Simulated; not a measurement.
# Sn3F6N6H12, LDA: a self-consistent calculation at fixed positions

Program: an electronic-structure code (development build), plane waves with its own PAW datasets. The cell is a slab in vacuum. It was generated, and needn't be a real material.

## Input

Lengths are in Å, energies in eV and positions fractional. Keys for the starting density, mixing and convergence are left out.

```yaml
crystal:
  lattice:
    - [5.04484, 0.0, 0.0]
    - [1.453876, -5.423306, 0.0]
    - [0.0, 0.0, 26.12402097]
  atoms:
    - { symbol: Sn, position: [0.98907, 0.005851, 0.32537105] }
    - { symbol: Sn, position: [0.060001, 0.816941, 0.45279334] }
    - { symbol: Sn, position: [0.130633, 0.592364, 0.56354387] }
    - { symbol: F, position: [0.838449, 0.574117, 0.43863747] }
    - { symbol: F, position: [0.863759, 0.405765, 0.5596467] }
    - { symbol: F, position: [0.914689, 0.207731, 0.67462896] }
    - { symbol: F, position: [0.254942, 0.188639, 0.35088305] }
    - { symbol: F, position: [0.309965, 0.01645, 0.46769181] }
    - { symbol: F, position: [0.381762, 0.810005, 0.58249159] }
    - { symbol: "N", position: [0.819857, 0.092261, 0.40330607] }
    - { symbol: "N", position: [0.864495, 0.879215, 0.52353553] }
    - { symbol: "N", position: [0.921291, 0.724299, 0.63712552] }
    - { symbol: "N", position: [0.262021, 0.705727, 0.37819621] }
    - { symbol: "N", position: [0.322426, 0.51551, 0.49313285] }
    - { symbol: "N", position: [0.372819, 0.323432, 0.6171184] }
    - { symbol: H, position: [0.59717, 0.08295, 0.40330016] }
    - { symbol: H, position: [0.674981, 0.890009, 0.52390641] }
    - { symbol: H, position: [0.719837, 0.73044, 0.63727759] }
    - { symbol: H, position: [0.446415, 0.704044, 0.37872338] }
    - { symbol: H, position: [0.476067, 0.534078, 0.49858957] }
    - { symbol: H, position: [0.561316, 0.319157, 0.61307591] }
    - { symbol: H, position: [0.82202, 0.250886, 0.41426767] }
    - { symbol: H, position: [0.871235, 0.069268, 0.53328227] }
    - { symbol: H, position: [0.910312, 0.897328, 0.66027962] }
    - { symbol: H, position: [0.260913, 0.505974, 0.36671167] }
    - { symbol: H, position: [0.319194, 0.360318, 0.48506731] }
    - { symbol: H, position: [0.345185, 0.164891, 0.60288987] }
kpoints:
  mp_grid: { grid: [4, 4, 1], shift: [0.5, 0.5, 0.0] }
magnetization:
  spin_polarized: false
scf:
  occupations: { method: methfessel_paxton, width: 0.1036 }
  lower_state_search: "off"
hamiltonian:
  pseudopotentials: { kind: paw }
  xc: lda
efield:
  axis: 3
  dipole_correction: true
basis:
  ecutwfc: 420
```

## Result

- Free energy: -24829.9127 eV per cell, -919.6264 eV per atom (its zero depends on the PAW datasets)
- Energy extrapolated to zero smearing: -24829.9129 eV per cell
- Valence electrons: 126
- k-points at the start of the run: 8
- Spin: not polarised

Electrons near each atom are the smooth valence density's integral over a sphere (radii in Å: Sn 1.40, F 0.96, N 1.02, H 0.66). The spheres may overlap, only waves up to 11 Å⁻¹ are summed, and the values aren't ionic charges.

| Atom | Electrons |
|---|---|
| Sn 1 | 12.29 |
| Sn 2 | 12.85 |
| Sn 3 | 12.85 |
| F 4 | 6.69 |
| F 5 | 6.72 |
| F 6 | 6.45 |
| F 7 | 6.69 |
| F 8 | 6.72 |
| F 9 | 6.68 |
| N 10 | 5.29 |
| N 11 | 5.37 |
| N 12 | 4.92 |
| N 13 | 5.23 |
| N 14 | 5.69 |
| N 15 | 5.16 |
| H 16 | 0.74 |
| H 17 | 1.09 |
| H 18 | 0.96 |
| H 19 | 1.13 |
| H 20 | 1.42 |
| H 21 | 1.07 |
| H 22 | 1.10 |
| H 23 | 0.78 |
| H 24 | 0.73 |
| H 25 | 0.71 |
| H 26 | 1.19 |
| H 27 | 0.96 |

Long-wave Fourier components of the smooth valence density, as its integral over the cell times exp(-iG·r), in electrons:

| h k l | d, Å | Re | Im |
|---|---|---|---|
| 0 0 1 | 26.124 | -99.7 | -6.40 |
| 0 0 2 | 13.062 | 41.9 | 4.98 |
| 0 0 3 | 8.708 | 4.79 | 2.74 |
| 0 0 4 | 6.531 | -16.7 | -7.95 |
| 0 1 0 | 5.423 | 7.20 | 13.3 |
| 0 1 1 | 5.310 | 0.37 | -33.1 |
| 0 1 -1 | 5.310 | -0.90 | 0.63 |
| 0 0 5 | 5.225 | 5.19 | 4.67 |
| 0 1 2 | 5.009 | -12.0 | 41.9 |
| 0 1 -2 | 5.009 | -12.0 | -0.73 |
| 1 0 0 | 4.873 | 35.0 | -15.3 |
| 1 0 1 | 4.790 | -30.7 | 8.47 |
| 1 0 -1 | 4.790 | -18.3 | 18.9 |
| 0 1 3 | 4.604 | 13.5 | -31.7 |

This state isn't known to be the ground state.
